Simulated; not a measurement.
# Li2Se, r2SCAN: a self-consistent calculation at fixed positions

Program: an electronic-structure code (development build), plane waves with its own PAW datasets. The cell matches entry 1011373 of the Crystallography Open Database, at 1.041 times its volume per atom.

## Input

Lengths are in Å, energies in eV and positions fractional. Keys for the starting density, mixing and convergence are left out.

```yaml
crystal:
  lattice:
    - [0.0, 3.042555, 3.042555]
    - [3.042555, 0.0, 3.042555]
    - [3.042555, 3.042555, 0.0]
  atoms:
    - { symbol: Li, position: [0.25, 0.25, 0.25] }
    - { symbol: Li, position: [0.75, 0.75, 0.75] }
    - { symbol: Se, position: [0.0, 0.0, 0.0] }
kpoints:
  mp_grid: { grid: [5, 5, 5], shift: [0.0, 0.0, 0.0] }
magnetization:
  spin_polarized: false
scf:
  occupations: { method: fermi_dirac }
  lower_state_search: "off"
hamiltonian:
  pseudopotentials: { kind: paw }
  xc: r2scan
basis:
  ecutwfc: 500
```

## Result

- Free energy: -5892.6668 eV per cell, -1964.2223 eV per atom (its zero depends on the PAW datasets)
- Energy extrapolated to zero smearing: -5892.6668 eV per cell
- Valence electrons: 22
- k-points at the start of the run: 10
- Spin: not polarised

Electrons near each atom are the smooth valence density's integral over a sphere (radii in Å: Li 1.40, Se 1.40). The spheres may overlap, only waves up to 11 Å⁻¹ are summed, and the values aren't ionic charges.

| Atom | Electrons |
|---|---|
| Li 1 | 2.71 |
| Li 2 | 2.71 |
| Se 3 | 15.14 |

Long-wave Fourier components of the smooth valence density, as its integral over the cell times exp(-iG·r), in electrons:

| h k l | d, Å | Re | Im |
|---|---|---|---|
| 0 0 1 | 3.513 | 12.1 | 0.00 |
| 0 1 0 | 3.513 | 12.1 | 0.00 |
| 1 0 0 | 3.513 | 12.1 | 0.00 |
| 1 1 1 | 3.513 | 12.1 | 0.00 |
| 0 1 1 | 3.043 | 7.36 | 0.00 |
| 1 0 1 | 3.043 | 7.36 | 0.00 |
| 1 1 0 | 3.043 | 7.36 | 0.00 |
| 0 1 -1 | 2.151 | 11.4 | 0.00 |
| 1 0 -1 | 2.151 | 11.4 | 0.00 |
| 1 1 2 | 2.151 | 11.4 | 0.00 |
| 1 2 1 | 2.151 | 11.4 | 0.00 |
| 1 -1 0 | 2.151 | 11.4 | 0.00 |
| 2 1 1 | 2.151 | 11.4 | 0.00 |
| 0 1 2 | 1.835 | 7.02 | 0.00 |

This state isn't known to be the ground state.
